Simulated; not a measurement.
# Hg2P2O8K2, r2SCAN: a self-consistent calculation at fixed positions

Program: an electronic-structure code (development build), plane waves with its own PAW datasets. The cell is a known structure type with other elements put in, at an estimated volume. It was generated, and needn't be a real material.

## Input

Lengths are in Å, energies in eV and positions fractional. Keys for the starting density, mixing and convergence are left out.

```yaml
crystal:
  lattice:
    - [5.044727, 0.0, 0.0]
    - [0.0, 5.044727, 0.0]
    - [0.0, 0.0, 8.839965]
  atoms:
    - { symbol: Hg, position: [0.5, 0.0, 0.16122] }
    - { symbol: Hg, position: [0.0, 0.5, 0.83878] }
    - { symbol: P, position: [0.0, 0.5, 0.2596] }
    - { symbol: P, position: [0.5, 0.0, 0.7404] }
    - { symbol: O, position: [0.1845, 0.3155, 0.1388] }
    - { symbol: O, position: [0.3155, 0.8155, 0.8612] }
    - { symbol: O, position: [0.8155, 0.6845, 0.1388] }
    - { symbol: O, position: [0.6845, 0.1845, 0.8612] }
    - { symbol: O, position: [0.196, 0.696, 0.3699] }
    - { symbol: O, position: [0.696, 0.804, 0.6301] }
    - { symbol: O, position: [0.804, 0.304, 0.3699] }
    - { symbol: O, position: [0.304, 0.196, 0.6301] }
    - { symbol: K, position: [0.5, 0.5, 0.5] }
    - { symbol: K, position: [0.0, 0.0, 0.5] }
kpoints:
  mp_grid: { grid: [4, 4, 2], shift: [0.5, 0.5, 0.5] }
magnetization:
  spin_polarized: false
scf:
  occupations: { method: fermi_dirac }
  lower_state_search: "off"
hamiltonian:
  pseudopotentials: { kind: paw }
  xc: r2scan
basis:
  ecutwfc: 500
```

## Result

- Free energy: -36803.7561 eV per cell, -2628.8397 eV per atom (its zero depends on the PAW datasets)
- Energy extrapolated to zero smearing: -36803.7555 eV per cell
- Valence electrons: 116
- k-points at the start of the run: 3
- Spin: not polarised

Electrons near each atom are the smooth valence density's integral over a sphere (radii in Å: Hg 1.40, P 1.39, O 0.95, K 1.40). The spheres may overlap, only waves up to 11 Å⁻¹ are summed, and the values aren't ionic charges.

| Atom | Electrons |
|---|---|
| Hg 1 | 18.23 |
| Hg 2 | 18.23 |
| P 3 | 6.91 |
| P 4 | 6.91 |
| O 5 | 5.67 |
| O 6 | 5.67 |
| O 7 | 5.67 |
| O 8 | 5.67 |
| O 9 | 5.76 |
| O 10 | 5.76 |
| O 11 | 5.76 |
| O 12 | 5.76 |
| K 13 | 8.40 |
| K 14 | 8.40 |

Long-wave Fourier components of the smooth valence density, as its integral over the cell times exp(-iG·r), in electrons:

| h k l | d, Å | Re | Im |
|---|---|---|---|
| 0 0 1 | 8.840 | 1.77 | 0.00 |
| 0 0 2 | 4.420 | -10.9 | 0.00 |
| 0 1 1 | 4.381 | 0.00 | -9.36 |
| 0 1 -1 | 4.381 | 0.00 | 9.36 |
| 1 0 1 | 4.381 | 0.00 | 9.36 |
| 1 0 -1 | 4.381 | 0.00 | -9.36 |
| 1 1 0 | 3.567 | -25.5 | 0.00 |
| 1 -1 0 | 3.567 | -25.5 | 0.00 |
| 0 1 2 | 3.325 | 0.00 | -23.5 |
| 0 1 -2 | 3.325 | 0.00 | 23.5 |
| 1 0 2 | 3.325 | 0.00 | 23.5 |
| 1 0 -2 | 3.325 | 0.00 | -23.5 |
| 1 1 1 | 3.308 | -25.5 | -0.36 |
| 1 1 -1 | 3.308 | -25.5 | 0.36 |

This state isn't known to be the ground state.
